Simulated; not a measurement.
# SrN2C, a composed functional: a self-consistent calculation at fixed positions

Program: an electronic-structure code (development build), plane waves with its own PAW datasets. The cell matches entry 2204347 of the Crystallography Open Database, at 1.000 times its volume per atom.

## Input

Lengths are in Å, energies in eV and positions fractional. Keys for the starting density, mixing and convergence are left out.

```yaml
crystal:
  lattice:
    - [1.986487, 3.440694, 0.0]
    - [-1.986487, 3.440694, 0.0]
    - [-1.986487, 1.146895, 5.009045]
  atoms:
    - { symbol: Sr, position: [0.5, 0.0, 0.5001] }
    - { symbol: "N", position: [0.082, 0.836, 0.246] }
    - { symbol: "N", position: [0.918, 0.164, 0.754] }
    - { symbol: C, position: [0.0, 0.0, 0.0] }
kpoints:
  mp_grid: { grid: [3, 4, 2], shift: [0, 0, 0] }
magnetization:
  spin_polarized: false
scf:
  occupations: { method: fermi_dirac }
hamiltonian:
  pseudopotentials: { kind: paw }
  xc: { preset: r2scan0, exx: 0.206 }
basis:
  ecutwfc: 500
```

## Result

The hybrid ran on the mesh above. Its free energy and density were then corrected to a 5×6×4 mesh, by adding the change that an r2SCAN run showed between the two meshes.

- Free energy: -4579.4955 eV per cell, -1144.8739 eV per atom (its zero depends on the PAW datasets)
- Valence electrons: 24
- k-points at the start of the run: 14
- Spin: not polarised

Electrons near each atom are the smooth valence density's integral over a sphere (radii in Å: Sr 1.40, N 1.02, C 1.06). The spheres may overlap, only waves up to 11 Å⁻¹ are summed, and the values aren't ionic charges.

| Atom | Electrons |
|---|---|
| Sr 1 | 8.04 |
| N 2 | 5.37 |
| N 3 | 5.37 |
| C 4 | 5.21 |

Long-wave Fourier components of the smooth valence density, as the integral over the cell of the density times exp(-iG·r), in electrons:

| h k l | d, Å | Re | Im |
|---|---|---|---|
| 0 0 1 | 5.009 | -3.91 | 0.00 |
| 0 1 1 | 3.354 | 3.79 | 0.00 |
| 1 0 0 | 3.354 | 3.79 | 0.00 |
| 1 1 0 | 3.354 | 3.79 | 0.00 |
| 0 1 0 | 3.128 | 10.8 | 0.00 |
| 1 0 -1 | 3.128 | 10.8 | 0.00 |
| 1 1 1 | 3.128 | 10.8 | 0.00 |
| 1 0 1 | 2.537 | 2.60 | 0.00 |
| 1 1 -1 | 2.537 | 2.60 | 0.00 |
| 0 1 2 | 2.537 | 2.60 | 0.00 |
| 0 0 2 | 2.505 | -0.65 | 0.00 |
| 0 1 -1 | 2.264 | -6.07 | 0.00 |
| 1 0 -2 | 2.264 | -6.07 | 0.00 |
| 1 1 2 | 2.264 | -6.07 | 0.00 |

This state isn't known to be the ground state.
